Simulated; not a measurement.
# Ba4Zn2F4, PBE: a self-consistent calculation at fixed positions

Program: an electronic-structure code (development build), plane waves with its own PAW datasets. The cell is a known structure type with other elements put in, then strained and with its atoms displaced. It was generated, and needn't be a real material.

## Input

Lengths are in Å, energies in eV and positions fractional. Keys for the starting density, mixing and convergence are left out.

```yaml
crystal:
  lattice:
    - [0.002478, -0.006602, 6.070972]
    - [6.42541, -0.007443, 0.002622]
    - [3.204246, 6.231258, -3.040952]
  atoms:
    - { symbol: Ba, position: [0.359754, 0.828601, 0.728555] }
    - { symbol: Ba, position: [0.643713, 0.174053, 0.280261] }
    - { symbol: Ba, position: [0.153298, 0.55303, 0.276497] }
    - { symbol: Ba, position: [0.870762, 0.438232, 0.729567] }
    - { symbol: Zn, position: [0.251322, 0.005305, 0.994003] }
    - { symbol: Zn, position: [0.749762, 0.009619, 0.999661] }
    - { symbol: F, position: [0.111901, 0.081911, 0.221719] }
    - { symbol: F, position: [0.9005, 0.895754, 0.791459] }
    - { symbol: F, position: [0.399112, 0.297533, 0.797347] }
    - { symbol: F, position: [0.605097, 0.692193, 0.221315] }
kpoints:
  mp_grid: { grid: [4, 3, 3], shift: [0.5, 0.5, 0.0] }
magnetization:
  spin_polarized: false
scf:
  occupations: { method: fermi_dirac }
  lower_state_search: "off"
hamiltonian:
  pseudopotentials: { kind: paw }
  xc: pbe
basis:
  ecutwfc: 420
```

## Result

- Free energy: -33672.3029 eV per cell, -3367.2303 eV per atom (its zero depends on the PAW datasets)
- Energy extrapolated to zero smearing: -33672.1563 eV per cell
- Valence electrons: 92
- k-points at the start of the run: 18
- Spin: not polarised

Electrons near each atom are the smooth valence density's integral over a sphere (radii in Å: Ba 1.40, Zn 1.40, F 0.96). The spheres may overlap, only waves up to 11 Å⁻¹ are summed, and the values aren't ionic charges.

| Atom | Electrons |
|---|---|
| Ba 1 | 7.41 |
| Ba 2 | 7.42 |
| Ba 3 | 7.41 |
| Ba 4 | 7.41 |
| Zn 5 | 11.25 |
| Zn 6 | 11.22 |
| F 7 | 6.63 |
| F 8 | 6.63 |
| F 9 | 6.64 |
| F 10 | 6.63 |

Long-wave Fourier components of the smooth valence density, as its integral over the cell times exp(-iG·r), in electrons:

| h k l | d, Å | Re | Im |
|---|---|---|---|
| 0 0 1 | 6.232 | 23.3 | 0.25 |
| 0 1 0 | 5.716 | 21.5 | -0.80 |
| 0 1 1 | 5.706 | 21.3 | -0.44 |
| 1 0 -1 | 5.463 | -0.38 | -1.12 |
| 1 0 0 | 5.453 | -0.20 | -0.82 |
| 1 1 0 | 4.415 | 1.15 | 0.13 |
| 1 -1 -1 | 4.411 | -1.62 | 0.18 |
| 1 1 -1 | 3.608 | 4.81 | 1.83 |
| 1 -1 0 | 3.600 | 4.63 | -0.93 |
| 1 -1 -2 | 3.600 | -6.45 | -0.74 |
| 1 1 1 | 3.597 | -5.03 | -0.39 |
| 0 1 -1 | 3.492 | 20.0 | -1.26 |
| 0 1 2 | 3.485 | 20.5 | -0.72 |
| 1 0 -2 | 3.432 | -0.86 | 0.87 |

This state isn't known to be the ground state.
